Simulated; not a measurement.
# Ge2Hf2O8, PBE: a self-consistent calculation at fixed positions

Program: an electronic-structure code (development build), plane waves with its own PAW datasets. The cell matches entry 1001684 of the Crystallography Open Database, at 1.001 times its volume per atom.

## Input

Lengths are in Å, energies in eV and positions fractional. Keys for the starting density, mixing and convergence are left out.

```yaml
crystal:
  lattice:
    - [0.0, 4.863415, 0.0]
    - [4.863415, 0.0, 0.0]
    - [2.431707, 2.431707, -5.250027]
  atoms:
    - { symbol: Ge, position: [0.0, 0.0, 0.0] }
    - { symbol: Ge, position: [0.75, 0.25, 0.5] }
    - { symbol: Hf, position: [0.5, 0.5, 0.0] }
    - { symbol: Hf, position: [0.25, 0.75, 0.5] }
    - { symbol: O, position: [0.257, 0.3509, 0.8338] }
    - { symbol: O, position: [0.1009, 0.1592, 0.3338] }
    - { symbol: O, position: [0.9092, 0.8153, 0.8338] }
    - { symbol: O, position: [0.5653, 0.507, 0.3338] }
    - { symbol: O, position: [0.493, 0.8991, 0.6662] }
    - { symbol: O, position: [0.6491, 0.0908, 0.1662] }
    - { symbol: O, position: [0.8408, 0.4347, 0.6662] }
    - { symbol: O, position: [0.1847, 0.743, 0.1662] }
kpoints:
  mp_grid: { grid: [4, 4, 4], shift: [0.0, 0.0, 0.5] }
magnetization:
  spin_polarized: false
scf:
  occupations: { method: fermi_dirac }
  lower_state_search: "off"
hamiltonian:
  pseudopotentials: { kind: paw }
  xc: pbe
basis:
  ecutwfc: 420
```

## Result

- Free energy: -44582.7865 eV per cell, -3715.2322 eV per atom (its zero depends on the PAW datasets)
- Energy extrapolated to zero smearing: -44582.7865 eV per cell
- Valence electrons: 128
- k-points at the start of the run: 12
- Spin: not polarised

Electrons near each atom are the smooth valence density's integral over a sphere (radii in Å: Ge 1.40, Hf 1.40, O 0.95). The spheres may overlap, only waves up to 11 Å⁻¹ are summed, and the values aren't ionic charges.

| Atom | Electrons |
|---|---|
| Ge 1 | 14.70 |
| Ge 2 | 14.70 |
| Hf 3 | 24.18 |
| Hf 4 | 24.18 |
| O 5 | 5.83 |
| O 6 | 5.83 |
| O 7 | 5.83 |
| O 8 | 5.83 |
| O 9 | 5.83 |
| O 10 | 5.83 |
| O 11 | 5.83 |
| O 12 | 5.83 |

Long-wave Fourier components of the smooth valence density, as its integral over the cell times exp(-iG·r), in electrons:

| h k l | d, Å | Re | Im |
|---|---|---|---|
| 0 1 0 | 4.413 | -9.49 | 9.49 |
| 0 1 1 | 4.413 | -9.49 | -9.49 |
| 1 0 0 | 4.413 | -9.49 | -9.49 |
| 1 0 1 | 4.413 | -9.49 | 9.49 |
| 1 1 0 | 2.877 | 51.3 | 0.00 |
| 1 -1 1 | 2.877 | 51.3 | 0.00 |
| 1 -1 -1 | 2.877 | 51.3 | 0.00 |
| 1 1 2 | 2.877 | 51.3 | 0.00 |
| 0 1 2 | 2.841 | -2.51 | 2.51 |
| 0 1 -1 | 2.841 | -2.51 | -2.51 |
| 1 0 2 | 2.841 | -2.51 | -2.51 |
| 1 0 -1 | 2.841 | -2.51 | 2.51 |
| 0 0 2 | 2.625 | 33.0 | 0.00 |
| 0 2 1 | 2.432 | 22.6 | 0.00 |

This state isn't known to be the ground state.
